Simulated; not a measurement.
# SeO2Yb2, r2SCAN: a self-consistent calculation at fixed positions

Program: an electronic-structure code (development build), plane waves with its own PAW datasets. The cell is disordered. It was generated, and needn't be a real material.

## Input

Lengths are in Å, energies in eV and positions fractional. Keys for the starting density, mixing and convergence are left out.

```yaml
crystal:
  lattice:
    - [4.973249, -0.523999, -0.091792]
    - [-0.144111, 3.623015, -0.296121]
    - [-0.658129, 0.520491, 4.837063]
  atoms:
    - { symbol: Se, position: [0.465155, 0.284344, 0.310786] }
    - { symbol: O, position: [0.113716, 0.536003, 0.891759] }
    - { symbol: O, position: [0.284043, 0.363276, 0.651544] }
    - { symbol: Yb, position: [0.586506, 0.91428, 0.860459] }
    - { symbol: Yb, position: [0.990489, 0.81462, 0.428149] }
kpoints:
  mp_grid: { grid: [4, 5, 4], shift: [0.0, 0.5, 0.5] }
magnetization:
  spin_polarized: false
scf:
  occupations: { method: fermi_dirac }
  lower_state_search: standard
hamiltonian:
  pseudopotentials: { kind: paw }
  xc: r2scan
basis:
  ecutwfc: 500
```

## Result

- Free energy: -34228.5469 eV per cell, -6845.7094 eV per atom (its zero depends on the PAW datasets)
- Energy extrapolated to zero smearing: -34228.4795 eV per cell
- Valence electrons: 76
- k-points at the start of the run: 40
- Spin: not polarised

Electrons near each atom are the smooth valence density's integral over a sphere (radii in Å: Se 1.40, O 0.95, Yb 1.40). The spheres may overlap, only waves up to 11 Å⁻¹ are summed, and the values aren't ionic charges.

| Atom | Electrons |
|---|---|
| Se 1 | 15.26 |
| O 2 | 5.51 |
| O 3 | 5.62 |
| Yb 4 | 22.07 |
| Yb 5 | 22.07 |

Long-wave Fourier components of the smooth valence density, as its integral over the cell times exp(-iG·r), in electrons:

| h k l | d, Å | Re | Im |
|---|---|---|---|
| 1 0 0 | 4.887 | -7.54 | -0.11 |
| 0 0 1 | 4.844 | -9.19 | 1.81 |
| 1 0 -1 | 3.753 | -15.3 | 13.6 |
| 0 1 0 | 3.601 | 12.1 | 11.5 |
| 1 0 1 | 3.195 | -20.3 | -1.10 |
| 1 -1 0 | 3.113 | 4.16 | -6.11 |
| 0 1 1 | 2.901 | -5.25 | 3.47 |
| 0 1 -1 | 2.879 | 9.77 | -6.54 |
| 1 -1 -1 | 2.759 | 10.5 | 37.4 |
| 1 1 0 | 2.724 | -15.2 | 31.4 |
| 1 -1 1 | 2.498 | -42.6 | 12.3 |
| 1 1 -1 | 2.463 | -24.3 | 1.41 |
| 2 0 0 | 2.444 | 26.6 | -9.36 |
| 0 0 2 | 2.422 | -0.87 | 31.8 |

This state isn't known to be the ground state.
